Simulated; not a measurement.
# BaTiO3, r2SCAN0: a self-consistent calculation at fixed positions

Program: an electronic-structure code (development build), plane waves with its own PAW datasets. The cell matches entry 9014492 of the Crystallography Open Database, at 0.975 times its volume per atom.

## Input

Lengths are in Å, energies in eV and positions fractional. Keys for the starting density, mixing and convergence are left out.

```yaml
crystal:
  lattice:
    - [-3.94949287, 0.0, 0.0]
    - [0.0, -2.81352281, 2.82348876]
    - [0.0, 2.81352281, 2.82348876]
  atoms:
    - { symbol: Ba, position: [0.0, 0.0, 0.0] }
    - { symbol: Ti, position: [0.5, 0.517, 0.517], spin: 1.0 }
    - { symbol: O, position: [0.0, 0.489, 0.489] }
    - { symbol: O, position: [0.5, 0.99233, 0.50453] }
    - { symbol: O, position: [0.5, 0.50453, 0.99233] }
kpoints:
  mp_grid: { grid: [3, 3, 3], shift: [0, 0, 0] }
magnetization:
  spin_polarized: true
scf:
  occupations: { method: methfessel_paxton, width: 0.0103 }
hamiltonian:
  pseudopotentials: { kind: paw }
  xc: r2scan0
basis:
  ecutwfc: 500
```

## Result

The hybrid ran on the mesh above. Its free energy and density were then corrected to a 5×5×5 mesh, by adding the change that an r2SCAN run showed between the two meshes.

- Free energy: -10181.4268 eV per cell, -2036.2854 eV per atom (its zero depends on the PAW datasets)
- Valence electrons: 40
- k-points at the start of the run: 8
- Spin: collinear, with every site's spin moment under 0.01 μB

Electrons near each atom are the smooth valence density's integral over a sphere (radii in Å: Ba 1.40, Ti 1.40, O 0.95). The spheres may overlap, only waves up to 11 Å⁻¹ are summed, and the values aren't ionic charges.

| Atom | Electrons |
|---|---|
| Ba 1 | 7.44 |
| Ti 2 | 11.76 |
| O 3 | 5.79 |
| O 4 | 5.79 |
| O 5 | 5.79 |

Long-wave Fourier components of the smooth valence density, as its integral over the cell times exp(-iG·r), in electrons:

| h k l | d, Å | Re | Im |
|---|---|---|---|
| 0 0 1 | 3.986 | -8.42 | 0.97 |
| 0 1 0 | 3.986 | -8.42 | 0.97 |
| 1 0 0 | 3.950 | -8.47 | 0.00 |
| 0 1 1 | 2.824 | 5.18 | -1.04 |
| 0 1 -1 | 2.813 | 5.37 | 0.00 |
| 1 0 1 | 2.805 | 5.29 | -1.37 |
| 1 0 -1 | 2.805 | 5.29 | 1.37 |
| 1 1 0 | 2.805 | 5.29 | -1.37 |
| 1 -1 0 | 2.805 | 5.29 | 1.37 |
| 1 1 1 | 2.297 | 7.24 | 1.86 |
| 1 -1 -1 | 2.297 | 7.24 | -1.86 |
| 1 1 -1 | 2.292 | 7.09 | 0.00 |
| 1 -1 1 | 2.292 | 7.09 | 0.00 |
| 0 0 2 | 1.993 | 14.6 | -0.43 |

This state isn't known to be the ground state. A hybrid can settle in a wrong state on a partly filled d or f shell, so these values are doubtful.
